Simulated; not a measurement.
# O8Cu2Bi2, a composed functional: a self-consistent calculation at fixed positions

Program: an electronic-structure code (development build), plane waves with its own PAW datasets. The cell is a known structure type with other elements put in, at an estimated volume. It was generated, and needn't be a real material.

## Input

Lengths are in Å, energies in eV and positions fractional. Keys for the starting density, mixing and convergence are left out.

```yaml
crystal:
  lattice:
    - [3.776665, 0.0, 0.0]
    - [1.888333, -7.335919, 0.0]
    - [0.0, 0.0, -5.444143]
  atoms:
    - { symbol: O, position: [0.188, 0.624, 0.515] }
    - { symbol: O, position: [0.812, 0.376, 0.015] }
    - { symbol: O, position: [0.812, 0.376, 0.485] }
    - { symbol: O, position: [0.188, 0.624, 0.985] }
    - { symbol: Cu, position: [0.0839, 0.8322, 0.75] }
    - { symbol: Cu, position: [0.9161, 0.1678, 0.25] }
    - { symbol: Bi, position: [0.312, 0.376, 0.75] }
    - { symbol: Bi, position: [0.688, 0.624, 0.25] }
    - { symbol: O, position: [0.591, 0.818, 0.75] }
    - { symbol: O, position: [0.409, 0.182, 0.25] }
    - { symbol: O, position: [0.0, 0.0, 0.0] }
    - { symbol: O, position: [0.0, 0.0, 0.5] }
kpoints:
  mp_grid: { grid: [5, 3, 4], shift: [0.0, 0.5, 0.5] }
magnetization:
  spin_polarized: false
scf:
  occupations: { method: cold, width: 0.2366 }
  lower_state_search: "off"
hamiltonian:
  pseudopotentials: { kind: paw }
  xc: { exchange: { b88: 0.29, rpw86: 0.71 }, correlation: pbe }
basis:
  ecutwfc: 420
```

## Result

- Free energy: -42794.2473 eV per cell, -3566.1873 eV per atom (its zero depends on the PAW datasets)
- Energy extrapolated to zero smearing: -42794.2577 eV per cell
- Valence electrons: 116
- k-points at the start of the run: 16
- Spin: not polarised

Electrons near each atom are the smooth valence density's integral over a sphere (radii in Å: O 0.95, Cu 1.40, Bi 1.40). The spheres may overlap, only waves up to 11 Å⁻¹ are summed, and the values aren't ionic charges.

| Atom | Electrons |
|---|---|
| O 1 | 5.64 |
| O 2 | 5.64 |
| O 3 | 5.64 |
| O 4 | 5.64 |
| Cu 5 | 19.80 |
| Cu 6 | 19.80 |
| Bi 7 | 12.66 |
| Bi 8 | 12.66 |
| O 9 | 5.49 |
| O 10 | 5.49 |
| O 11 | 5.50 |
| O 12 | 5.50 |

Long-wave Fourier components of the smooth valence density, as its integral over the cell times exp(-iG·r), in electrons:

| h k l | d, Å | Re | Im |
|---|---|---|---|
| 0 1 0 | 7.336 | -0.90 | 0.00 |
| 0 1 1 | 4.372 | -24.4 | 0.00 |
| 0 1 -1 | 4.372 | 24.4 | 0.00 |
| 0 2 0 | 3.668 | -12.0 | 0.00 |
| 1 0 0 | 3.657 | 28.6 | 0.00 |
| 1 1 0 | 3.657 | 28.6 | 0.00 |
| 0 2 1 | 3.042 | -45.5 | 0.00 |
| 0 2 -1 | 3.042 | 45.5 | 0.00 |
| 1 0 1 | 3.036 | 25.8 | 0.00 |
| 1 0 -1 | 3.036 | -25.8 | 0.00 |
| 1 1 1 | 3.036 | -25.8 | 0.00 |
| 1 1 -1 | 3.036 | 25.8 | 0.00 |
| 1 2 0 | 2.989 | 7.69 | 0.00 |
| 1 -1 0 | 2.989 | 7.69 | 0.00 |

This state isn't known to be the ground state.
